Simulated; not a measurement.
# Pb5Br6S2, r2SCAN: a self-consistent calculation at fixed positions

Program: an electronic-structure code (development build), plane waves with its own PAW datasets. The cell is a known structure type with other elements put in, at an estimated volume. It was generated, and needn't be a real material.

## Input

Lengths are in Å, energies in eV and positions fractional. Keys for the starting density, mixing and convergence are left out.

```yaml
crystal:
  lattice:
    - [0.0, 4.242999, 0.0]
    - [6.855546, -2.121499, 0.0]
    - [1.946319, 0.0, -13.77895]
  atoms:
    - { symbol: Pb, position: [0.0, 0.0, 0.0] }
    - { symbol: Br, position: [0.3637, 0.7274, 0.936] }
    - { symbol: Br, position: [0.6363, 0.2726, 0.064] }
    - { symbol: Br, position: [0.1185, 0.237, 0.7957] }
    - { symbol: Br, position: [0.8815, 0.763, 0.2043] }
    - { symbol: Pb, position: [0.1266, 0.2532, 0.5367] }
    - { symbol: Pb, position: [0.8734, 0.7468, 0.4633] }
    - { symbol: Pb, position: [0.2164, 0.4328, 0.2394] }
    - { symbol: Pb, position: [0.7836, 0.5672, 0.7606] }
    - { symbol: S, position: [0.2803, 0.5606, 0.4057] }
    - { symbol: S, position: [0.7197, 0.4394, 0.5943] }
    - { symbol: Br, position: [0.4266, 0.8532, 0.6435] }
    - { symbol: Br, position: [0.5734, 0.1468, 0.3565] }
kpoints:
  mp_grid: { grid: [5, 3, 2], shift: [0.0, 0.0, 0.5] }
magnetization:
  spin_polarized: false
scf:
  occupations: { method: gaussian, width: 0.0263 }
  lower_state_search: "off"
hamiltonian:
  pseudopotentials: { kind: paw }
  xc: r2scan
basis:
  ecutwfc: 500
```

## Result

- Free energy: -78184.8258 eV per cell, -6014.2174 eV per atom (its zero depends on the PAW datasets)
- Energy extrapolated to zero smearing: -78184.8258 eV per cell
- Valence electrons: 124
- k-points at the start of the run: 15
- Spin: not polarised

Electrons near each atom are the smooth valence density's integral over a sphere (radii in Å: Pb 1.40, Br 1.40, S 1.32). The spheres may overlap, only waves up to 11 Å⁻¹ are summed, and the values aren't ionic charges.

| Atom | Electrons |
|---|---|
| Pb 1 | 11.77 |
| Br 2 | 6.07 |
| Br 3 | 6.07 |
| Br 4 | 6.07 |
| Br 5 | 6.07 |
| Pb 6 | 11.96 |
| Pb 7 | 11.96 |
| Pb 8 | 11.81 |
| Pb 9 | 11.81 |
| S 10 | 5.48 |
| S 11 | 5.48 |
| Br 12 | 6.07 |
| Br 13 | 6.07 |

Long-wave Fourier components of the smooth valence density, as its integral over the cell times exp(-iG·r), in electrons:

| h k l | d, Å | Re | Im |
|---|---|---|---|
| 0 0 1 | 13.779 | -12.7 | 0.00 |
| 0 0 2 | 6.889 | 9.21 | 0.00 |
| 0 1 0 | 6.788 | -13.4 | 0.00 |
| 0 1 1 | 6.458 | 10.1 | 0.00 |
| 0 1 -1 | 5.777 | 15.1 | 0.00 |
| 0 1 2 | 5.214 | 15.8 | 0.00 |
| 0 0 3 | 4.593 | -2.99 | 0.00 |
| 0 1 -2 | 4.529 | 29.3 | 0.00 |
| 0 1 3 | 4.078 | 21.4 | 0.00 |
| 1 0 0 | 4.050 | 18.1 | 0.00 |
| 1 -1 0 | 4.050 | 18.1 | 0.00 |
| 1 -1 -1 | 3.930 | -9.00 | 0.00 |
| 1 0 1 | 3.930 | -9.00 | 0.00 |
| 1 0 -1 | 3.842 | 7.53 | 0.00 |

This state isn't known to be the ground state.
